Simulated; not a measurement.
# PrO6C3H3, PBE: a self-consistent calculation at fixed positions

Program: an electronic-structure code (development build), plane waves with its own PAW datasets. The cell is strained, with displaced atoms. It was generated, and needn't be a real material.

## Input

Lengths are in Å, energies in eV and positions fractional. Keys for the starting density, mixing and convergence are left out.

```yaml
crystal:
  lattice:
    - [5.265488, 3.160889, 1.346187]
    - [-5.240098, 3.090618, 1.405531]
    - [-0.048161, -6.196395, 1.251496]
  atoms:
    - { symbol: Pr, position: [0.509652, 0.483713, 0.511965] }
    - { symbol: O, position: [0.354199, 0.347214, 0.778827] }
    - { symbol: O, position: [0.750373, 0.355683, 0.351745] }
    - { symbol: O, position: [0.405856, 0.801604, 0.380924] }
    - { symbol: O, position: [0.08307, 0.07711, 0.821579] }
    - { symbol: O, position: [0.796164, 0.077701, 0.059267] }
    - { symbol: O, position: [0.101364, 0.837476, 0.11514] }
    - { symbol: C, position: [0.114671, 0.150173, 0.657528] }
    - { symbol: C, position: [0.652891, 0.106907, 0.096301] }
    - { symbol: C, position: [0.052832, 0.588146, 0.052579] }
    - { symbol: H, position: [0.821482, 0.817608, 0.321819] }
    - { symbol: H, position: [0.352156, 0.85156, 0.847633] }
    - { symbol: H, position: [0.864172, 0.347878, 0.874439] }
kpoints:
  mp_grid: { grid: [5, 5, 5], shift: [0.5, 0.5, 0.0] }
magnetization:
  spin_polarized: false
scf:
  occupations: { method: fermi_dirac }
  lower_state_search: "off"
hamiltonian:
  pseudopotentials: { kind: paw }
  xc: pbe
basis:
  ecutwfc: 420
```

## Result

- Free energy: -11133.5361 eV per cell, -856.4259 eV per atom (its zero depends on the PAW datasets)
- Energy extrapolated to zero smearing: -11133.2744 eV per cell
- Valence electrons: 64
- k-points at the start of the run: 63
- Spin: not polarised

Electrons near each atom are the smooth valence density's integral over a sphere (radii in Å: Pr 1.40, O 0.95, C 1.06, H 0.66). The spheres may overlap, only waves up to 11 Å⁻¹ are summed, and the values aren't ionic charges.

| Atom | Electrons |
|---|---|
| Pr 1 | 10.28 |
| O 2 | 6.46 |
| O 3 | 6.01 |
| O 4 | 5.72 |
| O 5 | 5.85 |
| O 6 | 6.29 |
| O 7 | 5.95 |
| C 8 | 6.48 |
| C 9 | 6.52 |
| C 10 | 5.17 |
| H 11 | 0.68 |
| H 12 | 0.88 |
| H 13 | 1.16 |

Long-wave Fourier components of the smooth valence density, as its integral over the cell times exp(-iG·r), in electrons:

| h k l | d, Å | Re | Im |
|---|---|---|---|
| 1 0 -1 | 5.379 | 6.49 | -0.87 |
| 0 1 -1 | 5.316 | 5.44 | 0.47 |
| 1 -1 0 | 5.252 | 6.12 | -1.10 |
| 0 1 0 | 3.695 | 1.78 | -5.94 |
| 1 0 0 | 3.674 | -1.30 | -1.76 |
| 0 0 1 | 3.641 | 1.36 | -2.25 |
| 1 1 -2 | 3.106 | -7.87 | 4.69 |
| 1 1 -1 | 3.078 | -4.06 | 16.8 |
| 2 -1 -1 | 3.068 | -7.92 | -3.89 |
| 1 -2 1 | 3.033 | -9.28 | 0.12 |
| 1 -1 -1 | 3.015 | -3.67 | -15.5 |
| 1 -1 1 | 2.971 | -6.52 | 17.4 |
| 2 0 -2 | 2.690 | 15.0 | -0.09 |
| 0 2 -2 | 2.658 | 16.6 | -1.06 |

This state isn't known to be the ground state.
